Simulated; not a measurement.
# CrO2H, r2SCAN: a self-consistent calculation at fixed positions

Program: an electronic-structure code (development build), plane waves with its own PAW datasets. The cell matches entry 9012133 of the Crystallography Open Database, at 1.019 times its volume per atom.

## Input

Lengths are in Å, energies in eV and positions fractional. Keys for the starting density, mixing and convergence are left out.

```yaml
crystal:
  lattice:
    - [1.50171537, 0.86702052, 4.52107385]
    - [-1.50171537, 0.86702052, 4.52107385]
    - [0.0, -1.73403099, 4.52107385]
  atoms:
    - { symbol: Cr, position: [0.0, 0.0, 0.0] }
    - { symbol: O, position: [0.6, 0.6, 0.6] }
    - { symbol: O, position: [0.4091, 0.4091, 0.4091] }
    - { symbol: H, position: [0.4868, 0.4868, 0.4868] }
kpoints:
  mp_grid: { grid: [7, 7, 7], shift: [0.5, 0.5, 0.5] }
magnetization:
  spin_polarized: false
scf:
  occupations: { method: fermi_dirac }
  lower_state_search: "off"
hamiltonian:
  pseudopotentials: { kind: paw }
  xc: r2scan
basis:
  ecutwfc: 500
```

## Result

- Free energy: -4535.9496 eV per cell, -1133.9874 eV per atom (its zero depends on the PAW datasets)
- Energy extrapolated to zero smearing: -4535.8661 eV per cell
- Valence electrons: 27
- k-points at the start of the run: 44
- Spin: not polarised

Electrons near each atom are the smooth valence density's integral over a sphere (radii in Å: Cr 1.40, O 0.95, H 0.66). The spheres may overlap, only waves up to 11 Å⁻¹ are summed, and the values aren't ionic charges.

| Atom | Electrons |
|---|---|
| Cr 1 | 14.14 |
| O 2 | 5.77 |
| O 3 | 5.89 |
| H 4 | 0.87 |

Long-wave Fourier components of the smooth valence density, as the integral over the cell of the density times exp(-iG·r), in electrons:

| h k l | d, Å | Re | Im |
|---|---|---|---|
| 1 1 1 | 4.521 | 13.0 | -0.36 |
| 0 1 0 | 2.554 | 1.31 | 0.17 |
| 1 0 0 | 2.554 | 1.31 | 0.17 |
| 0 0 1 | 2.554 | 1.31 | 0.17 |
| 1 1 0 | 2.429 | 11.1 | -0.09 |
| 0 1 1 | 2.429 | 11.1 | -0.09 |
| 1 0 1 | 2.429 | 11.1 | -0.09 |
| 2 2 2 | 2.260 | 1.47 | 1.25 |
| 1 2 1 | 2.064 | 2.52 | 0.68 |
| 2 1 1 | 2.064 | 2.52 | 0.68 |
| 1 1 2 | 2.064 | 2.52 | 0.68 |
| 2 2 1 | 1.877 | 11.3 | -0.93 |
| 1 2 2 | 1.877 | 11.3 | -0.93 |
| 2 1 2 | 1.877 | 11.3 | -0.93 |

This state isn't known to be the ground state. Spin polarisation was switched off, and a magnetic state may lie much lower.
